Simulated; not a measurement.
# PdCs2I6Zn, PBE: a self-consistent calculation at fixed positions

Program: an electronic-structure code (development build), plane waves with its own PAW datasets. The cell is a crystal's, with a point defect. It was generated, and needn't be a real material.

## Input

Lengths are in Å, energies in eV and positions fractional. Keys for the starting density, mixing and convergence are left out.

```yaml
crystal:
  lattice:
    - [-4.569453, 4.575564, 4.667892]
    - [4.563486, -4.618659, 4.704004]
    - [4.509508, 4.558714, -4.709807]
  atoms:
    - { symbol: Pd, position: [0.999519, 0.993698, 0.998202] }
    - { symbol: Cs, position: [0.762473, 0.251343, 0.493302] }
    - { symbol: Cs, position: [0.266759, 0.79652, 0.510983] }
    - { symbol: I, position: [0.826048, 0.815157, 0.604885] }
    - { symbol: I, position: [0.807339, 0.20856, 0.998667] }
    - { symbol: I, position: [0.199882, 0.186332, 0.384686] }
    - { symbol: I, position: [0.229335, 0.822573, 0.023425] }
    - { symbol: I, position: [0.65123, 0.617484, 0.995774] }
    - { symbol: I, position: [0.336121, 0.346437, 0.995612] }
    - { symbol: Zn, position: [0.886869, 0.917255, 0.307903] }
kpoints:
  mp_grid: { grid: [3, 3, 3], shift: [0.0, 0.5, 0.5] }
magnetization:
  spin_polarized: false
scf:
  occupations: { method: gaussian, width: 0.1162 }
  lower_state_search: "off"
hamiltonian:
  pseudopotentials: { kind: paw }
  xc: pbe
basis:
  ecutwfc: 420
```

## Result

- Free energy: -66715.2435 eV per cell, -6671.5243 eV per atom (its zero depends on the PAW datasets)
- Energy extrapolated to zero smearing: -66715.2248 eV per cell
- Valence electrons: 150
- k-points at the start of the run: 14
- Spin: not polarised

Electrons near each atom are the smooth valence density's integral over a sphere (radii in Å: Pd 1.40, Cs 1.40, I 1.40, Zn 1.40). The spheres may overlap, only waves up to 11 Å⁻¹ are summed, and the values aren't ionic charges.

| Atom | Electrons |
|---|---|
| Pd 1 | 17.49 |
| Cs 2 | 6.69 |
| Cs 3 | 6.68 |
| I 4 | 15.14 |
| I 5 | 15.13 |
| I 6 | 15.24 |
| I 7 | 15.15 |
| I 8 | 15.21 |
| I 9 | 15.12 |
| Zn 10 | 11.49 |

Long-wave Fourier components of the smooth valence density, as its integral over the cell times exp(-iG·r), in electrons:

| h k l | d, Å | Re | Im |
|---|---|---|---|
| 0 1 -1 | 6.571 | 3.77 | 5.07 |
| 1 0 -1 | 6.523 | 7.83 | 3.28 |
| 0 1 0 | 6.514 | 30.3 | 2.43 |
| 1 0 0 | 6.511 | 26.7 | 4.65 |
| 1 -1 0 | 6.479 | 48.1 | -3.34 |
| 0 0 1 | 6.395 | 35.8 | -11.7 |
| 1 1 -1 | 4.686 | 40.1 | -4.99 |
| 1 -1 1 | 4.567 | 6.18 | -8.01 |
| 1 -1 -1 | 4.536 | 5.06 | 7.02 |
| 0 2 -1 | 3.807 | 13.9 | 0.96 |
| 1 1 -2 | 3.793 | 23.1 | -9.50 |
| 2 0 -1 | 3.787 | 6.72 | -5.26 |
| 1 -2 1 | 3.768 | -20.6 | -5.27 |
| 1 1 0 | 3.766 | 25.0 | 2.76 |

This state isn't known to be the ground state.
